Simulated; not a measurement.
# CuO2Ca2Cl2, PBE with spin-orbit coupling: a self-consistent calculation at fixed positions

Program: an electronic-structure code (development build), plane waves with its own PAW datasets. The cell is a known structure type with other elements put in, then strained and with its atoms displaced. It was generated, and needn't be a real material.

## Input

Lengths are in Å, energies in eV and positions fractional. Keys for the starting density, mixing and convergence are left out.

```yaml
crystal:
  lattice:
    - [-0.076564, 3.794208, -0.02306]
    - [3.718943, -0.076564, -0.106259]
    - [2.057893, 1.910192, -8.079014]
  atoms:
    - { symbol: Cu, position: [0.004825, 0.987181, 0.99811], spin: 1, spin_axis: [0.2406, 0.22334, -0.94458] }
    - { symbol: O, position: [0.494831, 0.974247, 0.004105] }
    - { symbol: O, position: [0.972233, 0.502496, 0.005911] }
    - { symbol: Ca, position: [0.41114, 0.441739, 0.177854] }
    - { symbol: Ca, position: [0.611694, 0.604045, 0.830786] }
    - { symbol: Cl, position: [0.136009, 0.184557, 0.659944] }
    - { symbol: Cl, position: [0.878647, 0.865484, 0.337143] }
kpoints:
  mp_grid: { grid: [5, 5, 3], shift: [0.5, 0.5, 0.0] }
magnetization:
  noncollinear: true
  spin_orbit: true
scf:
  occupations: { method: fermi_dirac }
hamiltonian:
  pseudopotentials: { kind: paw_fr }
  xc: pbe
basis:
  ecutwfc: 420
```

## Result

- Free energy: -13561.3987 eV per cell, -1937.3427 eV per atom (its zero depends on the PAW datasets)
- Energy extrapolated to zero smearing: -13561.3775 eV per cell
- Valence electrons: 65
- k-points at the start of the run: 75
- Spin: spinor wavefunctions, with every site's spin moment under 0.01 μB

Electrons near each atom are the smooth valence density's integral over a sphere (radii in Å: Cu 1.40, O 0.95, Ca 1.40, Cl 1.28). The spheres may overlap, only waves up to 11 Å⁻¹ are summed, and the values aren't ionic charges.

| Atom | Electrons |
|---|---|
| Cu 1 | 19.76 |
| O 2 | 5.80 |
| O 3 | 5.81 |
| Ca 4 | 8.74 |
| Ca 5 | 8.68 |
| Cl 6 | 6.24 |
| Cl 7 | 6.25 |

Long-wave Fourier components of the smooth valence density, as its integral over the cell times exp(-iG·r), in electrons:

| h k l | d, Å | Re | Im |
|---|---|---|---|
| 0 0 1 | 8.004 | 31.2 | -0.45 |
| 0 0 2 | 4.002 | 14.3 | 0.07 |
| 1 0 1 | 3.701 | 6.13 | 1.46 |
| 1 0 0 | 3.678 | 11.3 | 0.72 |
| 0 1 1 | 3.663 | 8.57 | 3.69 |
| 0 1 0 | 3.570 | 8.96 | 3.00 |
| 0 1 2 | 3.134 | 8.27 | 3.33 |
| 1 0 2 | 3.112 | 7.18 | 0.72 |
| 1 0 -1 | 3.070 | 8.99 | 0.40 |
| 0 1 -1 | 2.967 | 7.65 | 2.86 |
| 1 -1 0 | 2.709 | 21.4 | -0.40 |
| 0 0 3 | 2.668 | 17.5 | 0.71 |
| 1 1 1 | 2.599 | 20.1 | -3.74 |
| 1 -1 -1 | 2.592 | 6.96 | -1.99 |

This state isn't known to be the ground state.
